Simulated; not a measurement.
# Ta, a composed functional: a self-consistent calculation at fixed positions

Program: an electronic-structure code (development build), plane waves with its own PAW datasets. The cell is a known structure type with other elements put in, at an estimated volume. It was generated, and needn't be a real material.

## Input

Lengths are in Å, energies in eV and positions fractional. Keys for the starting density, mixing and convergence are left out.

```yaml
crystal:
  lattice:
    - [-1.808068, 1.808068, 1.808068]
    - [1.808068, -1.808068, 1.808068]
    - [1.808068, 1.808068, -1.808068]
  atoms:
    - { symbol: Ta, position: [0.0, 0.0, 0.0] }
kpoints:
  mp_grid: { grid: [7, 7, 7], shift: [0.0, 0.0, 0.0] }
magnetization:
  spin_polarized: false
scf:
  occupations: { method: cold, width: 0.0103 }
  lower_state_search: "off"
hamiltonian:
  pseudopotentials: { kind: paw }
  xc: { exchange: r2scan, correlation: pbe }
basis:
  ecutwfc: 500
```

## Result

- Free energy: -9941.3617 eV per cell, -9941.3617 eV per atom (its zero depends on the PAW datasets)
- Energy extrapolated to zero smearing: -9941.3616 eV per cell
- Valence electrons: 13
- k-points at the start of the run: 20
- Spin: not polarised

Electrons near each atom are the smooth valence density's integral over a sphere (radii in Å: Ta 1.40). The spheres may overlap, only waves up to 11 Å⁻¹ are summed, and the values aren't ionic charges.

| Atom | Electrons |
|---|---|
| Ta 1 | 10.76 |

Long-wave Fourier components of the smooth valence density, as its integral over the cell times exp(-iG·r), in electrons:

| h k l | d, Å | Re | Im |
|---|---|---|---|
| 1 0 -1 | 2.557 | 5.17 | 0.00 |
| 1 -1 0 | 2.557 | 5.17 | 0.00 |
| 0 0 1 | 2.557 | 5.17 | 0.00 |
| 0 1 0 | 2.557 | 5.17 | 0.00 |
| 0 1 -1 | 2.557 | 5.17 | 0.00 |
| 1 0 0 | 2.557 | 5.17 | 0.00 |
| 1 1 -1 | 1.808 | 2.82 | 0.00 |
| 1 -1 1 | 1.808 | 2.82 | 0.00 |
| 1 -1 -1 | 1.808 | 2.82 | 0.00 |
| 0 2 -1 | 1.476 | 1.55 | 0.00 |
| 1 0 -2 | 1.476 | 1.55 | 0.00 |
| 1 1 -2 | 1.476 | 1.55 | 0.00 |
| 1 -2 0 | 1.476 | 1.55 | 0.00 |
| 1 -2 1 | 1.476 | 1.55 | 0.00 |

This state isn't known to be the ground state.
